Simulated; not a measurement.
# Cr4O8H4, PBE: a self-consistent calculation at fixed positions

Program: an electronic-structure code (development build), plane waves with its own PAW datasets. The cell is a known structure type with other elements put in, at an estimated volume. It was generated, and needn't be a real material.

## Input

Lengths are in Å, energies in eV and positions fractional. Keys for the starting density, mixing and convergence are left out.

```yaml
crystal:
  lattice:
    - [4.84452678, 0.0, 2.94589234]
    - [0.0, 4.28149239, 0.0]
    - [4.84452678, 0.0, -2.94589234]
  atoms:
    - { symbol: Cr, position: [0.0, 0.256, 0.0] }
    - { symbol: Cr, position: [0.5, 0.256, 0.5] }
    - { symbol: Cr, position: [0.0, 0.744, 0.5] }
    - { symbol: Cr, position: [0.5, 0.744, 0.0] }
    - { symbol: O, position: [0.182, 0.469, 0.182] }
    - { symbol: O, position: [0.682, 0.469, 0.682] }
    - { symbol: O, position: [0.182, 0.531, 0.682] }
    - { symbol: O, position: [0.682, 0.531, 0.182] }
    - { symbol: O, position: [0.3335, 0.003, 0.3335] }
    - { symbol: O, position: [0.8335, 0.003, 0.8335] }
    - { symbol: O, position: [0.3335, 0.997, 0.8335] }
    - { symbol: O, position: [0.8335, 0.997, 0.3335] }
    - { symbol: H, position: [0.26375, 0.211, 0.26375] }
    - { symbol: H, position: [0.76375, 0.211, 0.76375] }
    - { symbol: H, position: [0.26375, 0.789, 0.76375] }
    - { symbol: H, position: [0.76375, 0.789, 0.26375] }
kpoints:
  mp_grid: { grid: [4, 4, 4], shift: [0.0, 0.0, 0.0] }
magnetization:
  spin_polarized: true
scf:
  occupations: { method: fermi_dirac, width: 0.0256 }
hamiltonian:
  pseudopotentials: { kind: paw }
  xc: pbe
basis:
  ecutwfc: 420
```

## Result

- Free energy: -18119.3489 eV per cell, -1132.4593 eV per atom (its zero depends on the PAW datasets)
- Energy extrapolated to zero smearing: -18119.3489 eV per cell
- Valence electrons: 108
- k-points at the start of the run: 36 (the crystal's symmetry wasn't imposed)
- Spin: collinear
- Total spin moment of the cell: about 0.0 μB

Electrons near each atom are the smooth valence density's integral over a sphere (radii in Å: Cr 1.40, O 0.95, H 0.66). The spheres may overlap, only waves up to 11 Å⁻¹ are summed, and the values aren't ionic charges. The spin moments are the program's own, from other spheres that don't overlap.

| Atom | Electrons | Spin moment, μB |
|---|---|---|
| Cr 1 | 14.08 | 2.29 |
| Cr 2 | 14.08 | -2.29 |
| Cr 3 | 14.08 | -2.29 |
| Cr 4 | 14.08 | 2.29 |
| O 5 | 5.77 | 0.00 |
| O 6 | 5.77 | 0.00 |
| O 7 | 5.77 | 0.00 |
| O 8 | 5.77 | 0.00 |
| O 9 | 5.87 | 0.00 |
| O 10 | 5.87 | 0.00 |
| O 11 | 5.87 | 0.00 |
| O 12 | 5.87 | 0.00 |
| H 13 | 0.85 | 0.00 |
| H 14 | 0.85 | 0.00 |
| H 15 | 0.85 | 0.00 |
| H 16 | 0.85 | 0.00 |

Long-wave Fourier components of the smooth valence density, as the integral over the cell of the density times exp(-iG·r), in electrons:

| h k l | d, Å | Re | Im |
|---|---|---|---|
| 0 1 0 | 4.282 | -0.73 | 0.00 |
| 1 1 1 | 3.208 | -2.04 | -34.0 |
| 1 -1 1 | 3.208 | 2.04 | 34.0 |
| 0 0 2 | 2.517 | 13.0 | 2.06 |
| 2 0 0 | 2.517 | 13.0 | 2.06 |
| 1 1 -1 | 2.427 | 0.00 | -36.8 |
| 1 -1 -1 | 2.427 | 0.00 | 36.8 |
| 2 0 2 | 2.422 | 23.7 | 1.33 |
| 0 1 2 | 2.170 | 0.51 | 21.7 |
| 0 1 -2 | 2.170 | 0.51 | -21.7 |
| 2 1 0 | 2.170 | 0.51 | 21.7 |
| 2 -1 0 | 2.170 | 0.51 | 21.7 |
| 0 2 0 | 2.141 | -4.06 | 0.00 |
| 2 1 2 | 2.108 | -5.56 | -24.0 |

This state isn't known to be the ground state.
